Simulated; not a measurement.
# Ge2W2, PBEsol: a self-consistent calculation at fixed positions

Program: an electronic-structure code (development build), plane waves with its own PAW datasets. The cell is a known structure type with other elements put in, at an estimated volume. It was generated, and needn't be a real material.

## Input

Lengths are in Å, energies in eV and positions fractional. Keys for the starting density, mixing and convergence are left out.

```yaml
crystal:
  lattice:
    - [3.64224938, 0.0, 0.0]
    - [-1.82112519, 3.15428122, 0.0]
    - [0.0, 0.0, 5.07707477]
  atoms:
    - { symbol: Ge, position: [0.3333, 0.6667, 0.25] }
    - { symbol: Ge, position: [0.6666, 0.3333, 0.75] }
    - { symbol: W, position: [0.0, 0.0, 0.0] }
    - { symbol: W, position: [0.0, 0.0, 0.5] }
kpoints:
  mp_grid: { grid: [6, 6, 4], shift: [0.0, 0.0, 0.5] }
magnetization:
  spin_polarized: false
scf:
  occupations: { method: fermi_dirac }
  lower_state_search: "off"
hamiltonian:
  pseudopotentials: { kind: paw }
  xc: pbesol
basis:
  ecutwfc: 420
```

## Result

- Free energy: -29016.3637 eV per cell, -7254.0909 eV per atom (its zero depends on the PAW datasets)
- Energy extrapolated to zero smearing: -29016.3153 eV per cell
- Valence electrons: 56
- k-points at the start of the run: 26
- Spin: not polarised

Electrons near each atom are the smooth valence density's integral over a sphere (radii in Å: Ge 1.40, W 1.40). The spheres may overlap, only waves up to 11 Å⁻¹ are summed, and the values aren't ionic charges.

| Atom | Electrons |
|---|---|
| Ge 1 | 13.94 |
| Ge 2 | 13.94 |
| W 3 | 13.15 |
| W 4 | 13.15 |

Long-wave Fourier components of the smooth valence density, as its integral over the cell times exp(-iG·r), in electrons:

| h k l | d, Å | Re | Im |
|---|---|---|---|
| 0 1 0 | 3.154 | 5.66 | 0.00 |
| 1 0 0 | 3.154 | 5.65 | 0.00 |
| 1 -1 0 | 3.154 | 5.65 | 0.00 |
| 0 1 1 | 2.679 | 15.7 | 0.00 |
| 0 1 -1 | 2.679 | -15.7 | 0.00 |
| 1 0 1 | 2.679 | -15.7 | 0.00 |
| 1 0 -1 | 2.679 | 15.7 | 0.00 |
| 1 -1 1 | 2.679 | 15.7 | 0.00 |
| 1 -1 -1 | 2.679 | -15.7 | 0.00 |
| 0 0 2 | 2.538 | -5.91 | 0.00 |
| 0 1 2 | 1.978 | 14.7 | 0.00 |
| 0 1 -2 | 1.978 | 14.7 | 0.00 |
| 1 0 2 | 1.978 | 14.7 | 0.00 |
| 1 0 -2 | 1.978 | 14.7 | 0.00 |

This state isn't known to be the ground state.
